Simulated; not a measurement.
# WBa2ZnO6, LDA: a self-consistent calculation at fixed positions

Program: an electronic-structure code (development build), plane waves with its own PAW datasets. The cell is a slab in vacuum. It was generated, and needn't be a real material.

## Input

Lengths are in Å, energies in eV and positions fractional. Keys for the starting density, mixing and convergence are left out.

```yaml
crystal:
  lattice:
    - [5.863719, 0.0, 0.0]
    - [-2.950064, 5.106277, 0.0]
    - [0.0, 0.0, 13.804538]
  atoms:
    - { symbol: W, position: [0.962235, 0.046158, 0.033691] }
    - { symbol: Ba, position: [0.598995, 0.358731, 0.120843] }
    - { symbol: Ba, position: [0.940788, 0.036739, 0.293917] }
    - { symbol: Zn, position: [0.264454, 0.709598, 0.21211] }
    - { symbol: O, position: [0.096262, 0.326864, 0.113901] }
    - { symbol: O, position: [0.091215, 0.857568, 0.114001] }
    - { symbol: O, position: [0.433411, 0.057121, 0.30813] }
    - { symbol: O, position: [0.46568, 0.524291, 0.303234] }
    - { symbol: O, position: [0.907397, 0.510823, 0.299085] }
    - { symbol: O, position: [0.645184, 0.879688, 0.11684] }
kpoints:
  mp_grid: { grid: [4, 4, 1], shift: [0.0, 0.5, 0.0] }
magnetization:
  spin_polarized: false
scf:
  occupations: { method: methfessel_paxton, width: 0.1841 }
  lower_state_search: "off"
hamiltonian:
  pseudopotentials: { kind: paw }
  xc: lda
basis:
  ecutwfc: 420
```

## Result

- Free energy: -28259.8016 eV per cell, -2825.9802 eV per atom (its zero depends on the PAW datasets)
- Energy extrapolated to zero smearing: -28259.7933 eV per cell
- Valence electrons: 82
- k-points at the start of the run: 8
- Spin: not polarised

Electrons near each atom are the smooth valence density's integral over a sphere (radii in Å: W 1.40, Ba 1.40, Zn 1.40, O 0.95). The spheres may overlap, only waves up to 11 Å⁻¹ are summed, and the values aren't ionic charges.

| Atom | Electrons |
|---|---|
| W 1 | 12.77 |
| Ba 2 | 7.33 |
| Ba 3 | 7.30 |
| Zn 4 | 11.12 |
| O 5 | 5.65 |
| O 6 | 5.57 |
| O 7 | 5.31 |
| O 8 | 5.29 |
| O 9 | 5.32 |
| O 10 | 5.54 |

Long-wave Fourier components of the smooth valence density, as its integral over the cell times exp(-iG·r), in electrons:

| h k l | d, Å | Re | Im |
|---|---|---|---|
| 0 0 1 | 13.805 | 27.4 | -58.4 |
| 0 0 2 | 6.902 | -16.7 | -19.8 |
| 0 1 0 | 5.106 | 8.94 | 2.89 |
| 1 -1 0 | 5.093 | 3.74 | 6.25 |
| 1 0 0 | 5.077 | 10.0 | -3.83 |
| 0 1 1 | 4.789 | 15.7 | -1.40 |
| 0 1 -1 | 4.789 | 4.27 | -0.64 |
| 1 -1 1 | 4.778 | 9.94 | 10.4 |
| 1 -1 -1 | 4.778 | 5.61 | 2.29 |
| 1 0 1 | 4.765 | 4.99 | -0.68 |
| 1 0 -1 | 4.765 | 17.0 | 2.43 |
| 0 0 3 | 4.601 | 6.67 | -3.67 |
| 0 1 2 | 4.105 | 14.1 | -13.2 |
| 0 1 -2 | 4.105 | 7.62 | -4.97 |

This state isn't known to be the ground state.
